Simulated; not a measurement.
# Gd2N2, a composed functional: a self-consistent calculation at fixed positions

Program: an electronic-structure code (development build), plane waves with its own PAW datasets. The cell is strained, with displaced atoms. It was generated, and needn't be a real material.

## Input

Lengths are in Å, energies in eV and positions fractional. Keys for the starting density, mixing and convergence are left out.

```yaml
crystal:
  lattice:
    - [-2.489448, 4.9973, 2.48675]
    - [2.462237, -0.011185, 2.48191]
    - [2.450308, 2.478708, 0.000744]
  atoms:
    - { symbol: Gd, position: [0.968777, 0.985189, 0.0845] }
    - { symbol: Gd, position: [0.513105, 0.506409, 0.968742] }
    - { symbol: "N", position: [0.270846, 0.763469, 0.475637] }
    - { symbol: "N", position: [0.704338, 0.219102, 0.491576] }
kpoints:
  mp_grid: { grid: [3, 6, 6], shift: [0.0, 0.5, 0.0] }
magnetization:
  spin_polarized: false
scf:
  occupations: { method: fermi_dirac }
  lower_state_search: "off"
hamiltonian:
  pseudopotentials: { kind: paw }
  xc: { exchange: { b88: 0.54, slater: 0.46 }, correlation: lyp }
basis:
  ecutwfc: 420
```

## Result

- Free energy: -19169.7453 eV per cell, -4792.4363 eV per atom (its zero depends on the PAW datasets)
- Energy extrapolated to zero smearing: -19169.0402 eV per cell
- Valence electrons: 46
- k-points at the start of the run: 54
- Spin: not polarised

Electrons near each atom are the smooth valence density's integral over a sphere (radii in Å: Gd 1.40, N 1.02). The spheres may overlap, only waves up to 11 Å⁻¹ are summed, and the values aren't ionic charges.

| Atom | Electrons |
|---|---|
| Gd 1 | 15.97 |
| Gd 2 | 16.13 |
| N 3 | 4.67 |
| N 4 | 4.88 |

Long-wave Fourier components of the smooth valence density, as its integral over the cell times exp(-iG·r), in electrons:

| h k l | d, Å | Re | Im |
|---|---|---|---|
| 1 0 0 | 5.748 | -2.20 | 4.02 |
| 0 1 0 | 2.994 | 0.97 | 1.44 |
| 1 0 1 | 2.991 | 0.62 | -4.48 |
| 0 1 1 | 2.967 | -1.47 | -6.13 |
| 2 0 0 | 2.874 | 13.3 | 1.25 |
| 1 -1 0 | 2.870 | 13.5 | 0.45 |
| 1 1 1 | 2.853 | 13.6 | -3.19 |
| 0 0 1 | 2.852 | 11.9 | -3.83 |
| 2 0 1 | 2.491 | 22.7 | 0.50 |
| 1 1 0 | 2.483 | 22.4 | 2.17 |
| 1 -1 -1 | 2.463 | 21.0 | 2.61 |
| 2 -1 0 | 2.284 | 1.12 | 3.42 |
| 2 1 1 | 2.279 | 2.41 | 0.44 |
| 1 0 -1 | 2.267 | -0.36 | 7.31 |

This state isn't known to be the ground state.
